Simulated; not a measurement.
# PdO2Ag2, r2SCAN: a self-consistent calculation at fixed positions

Program: an electronic-structure code (development build), plane waves with its own PAW datasets. The cell is strained, with displaced atoms. It was generated, and needn't be a real material.

## Input

Lengths are in Å, energies in eV and positions fractional. Keys for the starting density, mixing and convergence are left out.

```yaml
crystal:
  lattice:
    - [0.036925, 2.894255, 0.039497]
    - [4.447943, 0.055918, 0.036698]
    - [2.202566, 1.410105, -4.789055]
  atoms:
    - { symbol: Pd, position: [0.063102, 0.031836, 0.006202] }
    - { symbol: O, position: [0.303333, 0.854359, 0.313612] }
    - { symbol: O, position: [0.540577, 0.127962, 0.731178] }
    - { symbol: Ag, position: [0.34359, 0.410232, 0.287166] }
    - { symbol: Ag, position: [0.633157, 0.595877, 0.732304] }
kpoints:
  mp_grid: { grid: [6, 5, 4], shift: [0.0, 0.0, 0.0] }
magnetization:
  spin_polarized: false
scf:
  occupations: { method: fermi_dirac }
  lower_state_search: "off"
hamiltonian:
  pseudopotentials: { kind: paw }
  xc: r2scan
basis:
  ecutwfc: 500
```

## Result

- Free energy: -23324.4508 eV per cell, -4664.8902 eV per atom (its zero depends on the PAW datasets)
- Energy extrapolated to zero smearing: -23324.4451 eV per cell
- Valence electrons: 68
- k-points at the start of the run: 62
- Spin: not polarised

Electrons near each atom are the smooth valence density's integral over a sphere (radii in Å: Pd 1.40, O 0.95, Ag 1.40). The spheres may overlap, only waves up to 11 Å⁻¹ are summed, and the values aren't ionic charges.

| Atom | Electrons |
|---|---|
| Pd 1 | 18.40 |
| O 2 | 5.74 |
| O 3 | 5.87 |
| Ag 4 | 18.20 |
| Ag 5 | 18.18 |

Long-wave Fourier components of the smooth valence density, as its integral over the cell times exp(-iG·r), in electrons:

| h k l | d, Å | Re | Im |
|---|---|---|---|
| 0 0 1 | 4.825 | 6.76 | 0.12 |
| 0 1 0 | 4.063 | -4.81 | -1.90 |
| 0 1 1 | 4.014 | 7.18 | -2.83 |
| 1 0 0 | 2.792 | -10.1 | -8.22 |
| 1 0 1 | 2.751 | -9.80 | -6.08 |
| 0 1 -1 | 2.626 | 18.5 | -2.44 |
| 0 1 2 | 2.587 | 24.1 | -4.20 |
| 1 1 1 | 2.453 | 21.6 | -8.75 |
| 0 0 2 | 2.413 | -16.3 | 3.48 |
| 1 -1 0 | 2.398 | 22.2 | -3.12 |
| 0 2 1 | 2.223 | 30.6 | -5.37 |
| 1 1 0 | 2.215 | 8.76 | -4.60 |
| 1 0 -1 | 2.180 | 29.0 | 2.64 |
| 1 1 2 | 2.159 | 1.86 | -3.81 |

This state isn't known to be the ground state.
